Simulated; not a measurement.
# O9BaTa2Bi2, BLYP: a self-consistent calculation at fixed positions

Program: an electronic-structure code (development build), plane waves with its own PAW datasets. The cell is a slab in vacuum. It was generated, and needn't be a real material.

## Input

Lengths are in Å, energies in eV and positions fractional. Keys for the starting density, mixing and convergence are left out.

```yaml
crystal:
  lattice:
    - [3.821684, 0.0, 0.0]
    - [0.002518, 3.821601, 0.0]
    - [0.0, 0.0, 27.63460229]
  atoms:
    - { symbol: O, position: [0.637313, 0.634651, 0.53122587] }
    - { symbol: O, position: [0.135869, 0.139252, 0.69241461] }
    - { symbol: Ba, position: [0.123009, 0.114647, 0.38565317] }
    - { symbol: Ta, position: [0.624857, 0.618045, 0.46264276] }
    - { symbol: Ta, position: [0.617921, 0.634656, 0.30758539] }
    - { symbol: O, position: [0.6283, 0.620486, 0.38624415] }
    - { symbol: O, position: [0.132924, 0.621746, 0.61236971] }
    - { symbol: O, position: [0.619773, 0.103998, 0.61074121] }
    - { symbol: O, position: [0.141896, 0.622448, 0.45468035] }
    - { symbol: O, position: [0.607505, 0.112091, 0.45550954] }
    - { symbol: O, position: [0.132535, 0.617889, 0.31844956] }
    - { symbol: O, position: [0.626938, 0.140142, 0.31619937] }
    - { symbol: Bi, position: [0.638141, 0.628551, 0.64907331] }
    - { symbol: Bi, position: [0.123014, 0.114866, 0.56689526] }
kpoints:
  mp_grid: { grid: [5, 5, 1], shift: [0.5, 0.5, 0.0] }
magnetization:
  spin_polarized: false
scf:
  occupations: { method: gaussian, width: 0.1889 }
  lower_state_search: "off"
hamiltonian:
  pseudopotentials: { kind: paw }
  xc: blyp
efield:
  axis: 3
  dipole_correction: true
basis:
  ecutwfc: 420
```

## Result

- Free energy: -55858.5303 eV per cell, -3989.8950 eV per atom (its zero depends on the PAW datasets)
- Energy extrapolated to zero smearing: -55858.4377 eV per cell
- Valence electrons: 120
- k-points at the start of the run: 13
- Spin: not polarised

Electrons near each atom are the smooth valence density's integral over a sphere (radii in Å: O 0.95, Ba 1.40, Ta 1.40, Bi 1.40). The spheres may overlap, only waves up to 11 Å⁻¹ are summed, and the values aren't ionic charges.

| Atom | Electrons |
|---|---|
| O 1 | 5.70 |
| O 2 | 5.31 |
| Ba 3 | 7.57 |
| Ta 4 | 12.35 |
| Ta 5 | 11.87 |
| O 6 | 5.78 |
| O 7 | 5.78 |
| O 8 | 5.78 |
| O 9 | 5.91 |
| O 10 | 5.91 |
| O 11 | 5.87 |
| O 12 | 5.87 |
| Bi 13 | 12.79 |
| Bi 14 | 12.68 |

Long-wave Fourier components of the smooth valence density, as its integral over the cell times exp(-iG·r), in electrons:

| h k l | d, Å | Re | Im |
|---|---|---|---|
| 0 0 1 | 27.635 | -84.8 | -7.13 |
| 0 0 2 | 13.817 | 14.3 | 1.99 |
| 0 0 3 | 9.211 | 27.8 | 8.31 |
| 0 0 4 | 6.909 | -19.7 | -6.91 |
| 0 0 5 | 5.527 | -5.45 | -8.87 |
| 0 0 6 | 4.606 | 9.27 | 23.1 |
| 0 0 7 | 3.948 | 8.17 | -20.9 |
| 1 0 0 | 3.822 | -12.1 | 10.8 |
| 0 1 0 | 3.822 | -10.7 | 12.4 |
| 1 0 1 | 3.786 | 14.1 | 0.04 |
| 1 0 -1 | 3.786 | 2.06 | -14.4 |
| 0 1 1 | 3.786 | 13.1 | -1.76 |
| 0 1 -1 | 3.786 | 0.66 | -15.5 |
| 1 0 2 | 3.683 | -5.58 | -6.35 |

This state isn't known to be the ground state.
